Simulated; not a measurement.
# N8, a composed functional: a self-consistent calculation at fixed positions

Program: an electronic-structure code (development build), plane waves with its own PAW datasets. The cell is strained, with displaced atoms. It was generated, and needn't be a real material.

## Input

Lengths are in Å, energies in eV and positions fractional. Keys for the starting density, mixing and convergence are left out.

```yaml
crystal:
  lattice:
    - [5.55162969, -0.07359666, 0.1315332]
    - [-0.07359666, 5.62821193, 0.08735518]
    - [0.1315332, 0.08735518, 5.56151994]
  atoms:
    - { symbol: "N", position: [0.05487149, 0.05275256, 0.04793136] }
    - { symbol: "N", position: [0.44625723, 0.94476292, 0.54877665] }
    - { symbol: "N", position: [0.55352347, 0.44672656, 0.94638525] }
    - { symbol: "N", position: [0.94581066, 0.55593477, 0.44681894] }
    - { symbol: "N", position: [0.94667964, 0.94349948, 0.94525732] }
    - { symbol: "N", position: [0.55533002, 0.0584448, 0.44844337] }
    - { symbol: "N", position: [0.44446397, 0.55538153, 0.04995927] }
    - { symbol: "N", position: [0.05180988, 0.44691387, 0.55194651] }
kpoints:
  mp_grid: { grid: [3, 3, 3], shift: [0.5, 0.5, 0.0] }
magnetization:
  spin_polarized: false
scf:
  occupations: { method: fermi_dirac, width: 0.1312 }
  lower_state_search: "off"
hamiltonian:
  pseudopotentials: { kind: paw }
  xc: { exchange: r2scan, correlation: pbesol }
basis:
  ecutwfc: 500
```

## Result

- Free energy: -3085.8288 eV per cell, -385.7286 eV per atom (its zero depends on the PAW datasets)
- Energy extrapolated to zero smearing: -3085.8288 eV per cell
- Valence electrons: 40
- k-points at the start of the run: 14
- Spin: not polarised

Electrons near each atom are the smooth valence density's integral over a sphere (radii in Å: N 1.02). The spheres may overlap, only waves up to 11 Å⁻¹ are summed, and the values aren't ionic charges.

| Atom | Electrons |
|---|---|
| N 1 | 5.75 |
| N 2 | 5.92 |
| N 3 | 5.78 |
| N 4 | 5.76 |
| N 5 | 5.75 |
| N 6 | 5.92 |
| N 7 | 5.79 |
| N 8 | 5.76 |

Long-wave Fourier components of the smooth valence density, as its integral over the cell times exp(-iG·r), in electrons:

| h k l | d, Å | Re | Im |
|---|---|---|---|
| 0 1 0 | 5.625 | -0.05 | 0.14 |
| 0 0 1 | 5.555 | -0.02 | 0.17 |
| 1 0 0 | 5.545 | 0.03 | 0.01 |
| 1 0 1 | 4.022 | 0.02 | -0.08 |
| 0 1 1 | 4.017 | -0.01 | 0.14 |
| 1 -1 0 | 4.004 | -0.07 | -0.19 |
| 1 1 0 | 3.896 | 0.10 | 0.14 |
| 0 1 -1 | 3.890 | -0.01 | 0.10 |
| 1 0 -1 | 3.834 | 0.05 | -0.28 |
| 1 1 1 | 3.277 | 23.2 | 0.15 |
| 1 -1 1 | 3.266 | 23.2 | 0.35 |
| 1 -1 -1 | 3.230 | 23.1 | -0.19 |
| 1 1 -1 | 3.109 | 22.3 | -0.28 |
| 0 2 0 | 2.812 | 18.7 | -0.13 |

This state isn't known to be the ground state.
